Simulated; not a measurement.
# Au4I3, r2SCAN: a self-consistent calculation at fixed positions

Program: an electronic-structure code (development build), plane waves with its own PAW datasets. The cell is a crystal's, with a point defect. It was generated, and needn't be a real material.

## Input

Lengths are in Å, energies in eV and positions fractional. Keys for the starting density, mixing and convergence are left out.

```yaml
crystal:
  lattice:
    - [4.396932, 0.051257, -0.027715]
    - [0.051257, 4.392764, -0.041136]
    - [-0.087478, -0.129838, 13.871309]
  atoms:
    - { symbol: Au, position: [0.025562, 0.004466, 0.99567] }
    - { symbol: Au, position: [0.501918, 0.998883, 0.502192] }
    - { symbol: Au, position: [0.51149, 0.537057, 0.00228] }
    - { symbol: Au, position: [0.021236, 0.539639, 0.492715] }
    - { symbol: I, position: [0.28971, 0.239857, 0.638641] }
    - { symbol: I, position: [0.766873, 0.74546, 0.348536] }
    - { symbol: I, position: [0.736285, 0.714841, 0.858506] }
kpoints:
  mp_grid: { grid: [4, 4, 2], shift: [0.5, 0.5, 0.5] }
magnetization:
  spin_polarized: false
scf:
  occupations: { method: gaussian, width: 0.1708 }
  lower_state_search: "off"
hamiltonian:
  pseudopotentials: { kind: paw }
  xc: r2scan
total_charge: -2
basis:
  ecutwfc: 500
```

## Result

- Free energy: -75219.9285 eV per cell, -10745.7041 eV per atom (its zero depends on the PAW datasets)
- Energy extrapolated to zero smearing: -75219.8891 eV per cell
- Valence electrons: 129
- k-points at the start of the run: 16
- Spin: not polarised

Electrons near each atom are the smooth valence density's integral over a sphere (radii in Å: Au 1.40, I 1.40). The spheres may overlap, only waves up to 11 Å⁻¹ are summed, and the values aren't ionic charges.

| Atom | Electrons |
|---|---|
| Au 1 | 17.83 |
| Au 2 | 18.12 |
| Au 3 | 17.95 |
| Au 4 | 18.04 |
| I 5 | 15.36 |
| I 6 | 15.30 |
| I 7 | 15.37 |

Long-wave Fourier components of the smooth valence density, as its integral over the cell times exp(-iG·r), in electrons:

| h k l | d, Å | Re | Im |
|---|---|---|---|
| 0 0 1 | 13.869 | -9.67 | 11.7 |
| 0 0 2 | 6.934 | 58.3 | 15.7 |
| 0 0 3 | 4.623 | 12.5 | 7.99 |
| 1 0 0 | 4.396 | -3.21 | 10.1 |
| 0 1 0 | 4.391 | -1.52 | 19.5 |
| 0 1 -1 | 4.209 | -12.7 | 7.59 |
| 1 0 -1 | 4.205 | -9.25 | 13.6 |
| 1 0 1 | 4.176 | 10.3 | 4.35 |
| 0 1 1 | 4.164 | 8.44 | 7.95 |
| 0 1 -2 | 3.741 | 35.8 | 6.07 |
| 1 0 -2 | 3.733 | 33.8 | -13.1 |
| 1 0 2 | 3.692 | -33.5 | -1.46 |
| 0 1 2 | 3.679 | -32.8 | -2.15 |
| 0 0 4 | 3.467 | 22.2 | -5.55 |

This state isn't known to be the ground state.
